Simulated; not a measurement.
# F2S2Ho2, r2SCAN with spin-orbit coupling: a self-consistent calculation at fixed positions

Program: an electronic-structure code (development build), plane waves with its own PAW datasets. The cell matches entry 1532171 of the Crystallography Open Database, at 0.978 times its volume per atom.

## Input

Lengths are in Å, energies in eV and positions fractional. Keys for the starting density, mixing and convergence are left out.

```yaml
crystal:
  lattice:
    - [3.736956, 0.0, 0.0]
    - [0.0, 3.736956, 0.0]
    - [0.0, 0.0, 6.768766]
  atoms:
    - { symbol: F, position: [0.75, 0.25, 0.0] }
    - { symbol: F, position: [0.25, 0.75, 0.0] }
    - { symbol: S, position: [0.25, 0.25, 0.6448] }
    - { symbol: S, position: [0.75, 0.75, 0.3552] }
    - { symbol: Ho, position: [0.25, 0.25, 0.22861], spin: 4, spin_axis: [1.0, 0.0, 0.0] }
    - { symbol: Ho, position: [0.75, 0.75, 0.77139], spin: 4, spin_axis: [1.0, 0.0, 0.0] }
kpoints:
  mp_grid: { grid: [5, 5, 3], shift: [0.0, 0.0, 0.5] }
magnetization:
  noncollinear: true
  spin_orbit: true
scf:
  occupations: { method: fermi_dirac }
hamiltonian:
  pseudopotentials: { kind: paw_fr }
  xc: r2scan
basis:
  ecutwfc: 500
```

## Result

- Free energy: -26065.8844 eV per cell, -4344.3141 eV per atom (its zero depends on the PAW datasets)
- Energy extrapolated to zero smearing: -26065.8778 eV per cell
- Valence electrons: 68
- k-points at the start of the run: 18
- Spin: spinor wavefunctions
- Total spin moment of the cell: about (7.9, 0.0, 0.0) μB

Electrons near each atom are the smooth valence density's integral over a sphere (radii in Å: F 0.96, S 1.32, Ho 1.40). The spheres may overlap, only waves up to 11 Å⁻¹ are summed, and the values aren't ionic charges. The spin moments are the program's own, under a smooth weight round each atom that overlaps its neighbours', so an atom can show some of a neighbour's spin and they needn't add up to the total.

| Atom | Electrons | Spin moment (x, y, z), μB |
|---|---|---|
| F 1 | 6.77 | 0.06, 0.00, 0.00 |
| F 2 | 6.77 | 0.06, 0.00, 0.00 |
| S 3 | 5.52 | 0.01, 0.00, 0.00 |
| S 4 | 5.52 | 0.01, 0.00, 0.00 |
| Ho 5 | 18.71 | 3.80, 0.00, 0.00 |
| Ho 6 | 18.71 | 3.80, 0.00, 0.00 |

Long-wave Fourier components of the smooth valence density, as its integral over the cell times exp(-iG·r), in electrons:

| h k l | d, Å | Re | Im |
|---|---|---|---|
| 0 0 1 | 6.769 | 11.9 | 0.00 |
| 0 0 2 | 3.384 | -17.9 | 0.00 |
| 0 1 1 | 3.272 | -23.1 | 0.00 |
| 0 1 -1 | 3.272 | 23.1 | 0.00 |
| 1 0 1 | 3.272 | -23.1 | 0.00 |
| 1 0 -1 | 3.272 | 23.1 | 0.00 |
| 1 1 0 | 2.642 | -18.4 | 0.00 |
| 1 -1 0 | 2.642 | 18.4 | 0.00 |
| 0 1 2 | 2.509 | -9.73 | 0.00 |
| 0 1 -2 | 2.509 | 9.73 | 0.00 |
| 1 0 2 | 2.509 | -9.74 | 0.00 |
| 1 0 -2 | 2.509 | 9.74 | 0.00 |
| 1 1 1 | 2.462 | 8.80 | 0.00 |
| 1 1 -1 | 2.462 | 8.80 | 0.00 |

A later search on this cell and these settings reached a state 40 meV per atom lower, so the state above isn't the ground state. An open f shell has many self-consistent states, and a run often ends in a higher one.
